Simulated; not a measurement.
# YRu2Ge2, PBE: a self-consistent calculation at fixed positions

Program: an electronic-structure code (development build), plane waves with its own PAW datasets. The cell is disordered. It was generated, and needn't be a real material.

## Input

Lengths are in Å, energies in eV and positions fractional. Keys for the starting density, mixing and convergence are left out.

```yaml
crystal:
  lattice:
    - [4.692582, -1.233264, 0.605163]
    - [0.243327, 5.079202, 0.522129]
    - [0.703279, 0.348832, 4.1179]
  atoms:
    - { symbol: "Y", position: [0.133014, 0.05236, 0.578514] }
    - { symbol: Ru, position: [0.867192, 0.454531, 0.834076] }
    - { symbol: Ru, position: [0.159458, 0.686097, 0.183679] }
    - { symbol: Ge, position: [0.353738, 0.368313, 0.916049] }
    - { symbol: Ge, position: [0.730646, 0.972461, 0.223427] }
kpoints:
  mp_grid: { grid: [4, 4, 5], shift: [0.0, 0.5, 0.5] }
magnetization:
  spin_polarized: false
scf:
  occupations: { method: fermi_dirac }
  lower_state_search: "off"
hamiltonian:
  pseudopotentials: { kind: paw }
  xc: pbe
basis:
  ecutwfc: 420
```

## Result

- Free energy: -24194.3334 eV per cell, -4838.8667 eV per atom (its zero depends on the PAW datasets)
- Energy extrapolated to zero smearing: -24194.2551 eV per cell
- Valence electrons: 71
- k-points at the start of the run: 40
- Spin: not polarised

Electrons near each atom are the smooth valence density's integral over a sphere (radii in Å: Y 1.40, Ru 1.40, Ge 1.40). The spheres may overlap, only waves up to 11 Å⁻¹ are summed, and the values aren't ionic charges.

| Atom | Electrons |
|---|---|
| Y 1 | 9.24 |
| Ru 2 | 15.24 |
| Ru 3 | 15.20 |
| Ge 4 | 13.36 |
| Ge 5 | 12.94 |

Long-wave Fourier components of the smooth valence density, as its integral over the cell times exp(-iG·r), in electrons:

| h k l | d, Å | Re | Im |
|---|---|---|---|
| 0 1 0 | 4.851 | -6.45 | -0.95 |
| 1 0 0 | 4.562 | 12.1 | -4.68 |
| 0 0 1 | 3.913 | 16.0 | -2.68 |
| 1 -1 0 | 3.851 | -4.05 | 0.63 |
| 1 0 1 | 3.565 | -2.16 | -0.07 |
| 0 1 1 | 3.514 | 1.96 | -18.2 |
| 1 1 0 | 2.966 | -1.13 | 13.1 |
| 1 1 1 | 2.918 | 17.3 | 7.01 |
| 1 -1 1 | 2.829 | 9.30 | 9.08 |
| 0 1 -1 | 2.725 | -28.6 | 11.8 |
| 1 -1 -1 | 2.667 | -14.7 | -6.02 |
| 1 0 -1 | 2.599 | -4.74 | -2.02 |
| 0 2 0 | 2.425 | 11.5 | 7.49 |
| 1 -2 0 | 2.413 | 8.50 | 22.4 |

This state isn't known to be the ground state.
